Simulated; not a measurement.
# Ru2Ge2Th, PBE: a self-consistent calculation at fixed positions

Program: an electronic-structure code (development build), plane waves with its own PAW datasets. The cell is a known structure type with other elements put in, then strained and with its atoms displaced. It was generated, and needn't be a real material.

## Input

Lengths are in Å, energies in eV and positions fractional. Keys for the starting density, mixing and convergence are left out.

```yaml
crystal:
  lattice:
    - [-0.007114, 4.243854, 0.009354]
    - [4.274632, -0.007114, 0.027246]
    - [2.102098, 2.1075, -4.897258]
  atoms:
    - { symbol: Ru, position: [0.744062, 0.274987, 0.481906] }
    - { symbol: Ru, position: [0.249987, 0.777092, 0.508595] }
    - { symbol: Ge, position: [0.342978, 0.351042, 0.289072] }
    - { symbol: Ge, position: [0.617363, 0.597611, 0.755597] }
    - { symbol: Th, position: [0.999698, 0.986889, 0.004407] }
kpoints:
  mp_grid: { grid: [5, 5, 4], shift: [0.0, 0.0, 0.5] }
magnetization:
  spin_polarized: false
scf:
  occupations: { method: cold, width: 0.0111 }
  lower_state_search: "off"
hamiltonian:
  pseudopotentials: { kind: paw }
  xc: pbe
basis:
  ecutwfc: 420
```

## Result

- Free energy: -33583.7888 eV per cell, -6716.7578 eV per atom (its zero depends on the PAW datasets)
- Energy extrapolated to zero smearing: -33583.7888 eV per cell
- Valence electrons: 72
- k-points at the start of the run: 50
- Spin: not polarised

Electrons near each atom are the smooth valence density's integral over a sphere (radii in Å: Ru 1.40, Ge 1.40, Th 1.40). The spheres may overlap, only waves up to 11 Å⁻¹ are summed, and the values aren't ionic charges.

| Atom | Electrons |
|---|---|
| Ru 1 | 15.47 |
| Ru 2 | 15.48 |
| Ge 3 | 13.82 |
| Ge 4 | 13.49 |
| Th 5 | 8.49 |

Long-wave Fourier components of the smooth valence density, as the integral over the cell of the density times exp(-iG·r), in electrons:

| h k l | d, Å | Re | Im |
|---|---|---|---|
| 0 0 1 | 4.915 | -21.1 | -0.66 |
| 0 1 0 | 3.938 | -9.50 | -2.06 |
| 1 0 0 | 3.903 | -8.76 | -1.78 |
| 0 1 1 | 3.902 | -9.92 | 0.33 |
| 1 0 1 | 3.890 | -6.81 | 0.20 |
| 1 -1 0 | 3.017 | 3.95 | -4.62 |
| 1 1 1 | 3.006 | 3.72 | 5.30 |
| 0 1 -1 | 2.617 | 17.1 | 4.12 |
| 1 0 -1 | 2.599 | 15.7 | 3.91 |
| 1 0 2 | 2.588 | 13.5 | -2.57 |
| 0 1 2 | 2.585 | 20.3 | -2.02 |
| 1 1 0 | 2.579 | 17.8 | -2.53 |
| 1 -1 1 | 2.578 | 18.4 | 3.27 |
| 1 -1 -1 | 2.564 | 15.4 | 2.04 |

This state isn't known to be the ground state.
